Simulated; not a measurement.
# Te6Fe3Ag3, r2SCAN: a self-consistent calculation at fixed positions

Program: an electronic-structure code (development build), plane waves with its own PAW datasets. The cell is a crystal's, with a point defect. It was generated, and needn't be a real material.

## Input

Lengths are in Å, energies in eV and positions fractional. Keys for the starting density, mixing and convergence are left out.

```yaml
crystal:
  lattice:
    - [3.965149, 6.860382, -0.200016]
    - [-3.636112, 6.670412, -0.234968]
    - [0.026168, -0.188023, 5.429163]
  atoms:
    - { symbol: Te, position: [0.000754, 0.998299, 0.995442] }
    - { symbol: Fe, position: [0.498045, 0.505906, 0.501734] }
    - { symbol: Fe, position: [0.995735, 0.496331, 0.491108] }
    - { symbol: Fe, position: [0.490647, 0.010237, 0.518295] }
    - { symbol: Te, position: [0.161187, 0.668669, 0.742896] }
    - { symbol: Te, position: [0.174393, 0.159292, 0.750791] }
    - { symbol: Te, position: [0.661263, 0.16295, 0.74171] }
    - { symbol: Te, position: [0.835965, 0.33916, 0.254346] }
    - { symbol: Ag, position: [0.328461, 0.833013, 0.238014] }
    - { symbol: Te, position: [0.837599, 0.829556, 0.251298] }
    - { symbol: Ag, position: [0.315888, 0.339895, 0.252811] }
    - { symbol: Ag, position: [0.660473, 0.659603, 0.739857] }
kpoints:
  mp_grid: { grid: [3, 3, 4], shift: [0.0, 0.5, 0.0] }
magnetization:
  spin_polarized: false
scf:
  occupations: { method: gaussian, width: 0.0843 }
  lower_state_search: "off"
hamiltonian:
  pseudopotentials: { kind: paw }
  xc: r2scan
basis:
  ecutwfc: 500
```

## Result

- Free energy: -78226.3874 eV per cell, -6518.8656 eV per atom (its zero depends on the PAW datasets)
- Energy extrapolated to zero smearing: -78226.3669 eV per cell
- Valence electrons: 201
- k-points at the start of the run: 19
- Spin: not polarised

Electrons near each atom are the smooth valence density's integral over a sphere (radii in Å: Te 1.40, Fe 1.40, Ag 1.40). The spheres may overlap, only waves up to 11 Å⁻¹ are summed, and the values aren't ionic charges.

| Atom | Electrons |
|---|---|
| Te 1 | 14.57 |
| Fe 2 | 15.58 |
| Fe 3 | 15.79 |
| Fe 4 | 15.65 |
| Te 5 | 14.30 |
| Te 6 | 14.20 |
| Te 7 | 14.22 |
| Te 8 | 14.28 |
| Ag 9 | 18.10 |
| Te 10 | 14.16 |
| Ag 11 | 18.00 |
| Ag 12 | 18.03 |

Long-wave Fourier components of the smooth valence density, as the integral over the cell of the density times exp(-iG·r), in electrons:

| h k l | d, Å | Re | Im |
|---|---|---|---|
| 1 0 0 | 6.764 | -4.18 | -5.65 |
| 1 1 0 | 6.747 | -3.36 | -4.55 |
| 0 1 0 | 6.482 | -3.62 | 3.24 |
| 0 0 1 | 5.420 | -31.4 | -1.98 |
| 1 1 -1 | 4.371 | 23.4 | 0.53 |
| 1 0 -1 | 4.278 | 34.2 | 2.27 |
| 0 1 -1 | 4.247 | 28.9 | -0.85 |
| 1 0 1 | 4.183 | 15.6 | -5.30 |
| 1 1 1 | 4.094 | 27.6 | -0.89 |
| 0 1 1 | 4.074 | 23.8 | 3.55 |
| 2 1 0 | 3.958 | 1.37 | 3.04 |
| 1 -1 0 | 3.797 | 1.38 | -2.05 |
| 1 2 0 | 3.788 | 8.21 | 6.66 |
| 2 0 0 | 3.382 | -0.49 | 2.68 |

This state isn't known to be the ground state. Spin polarisation was switched off, and a magnetic state may lie much lower.
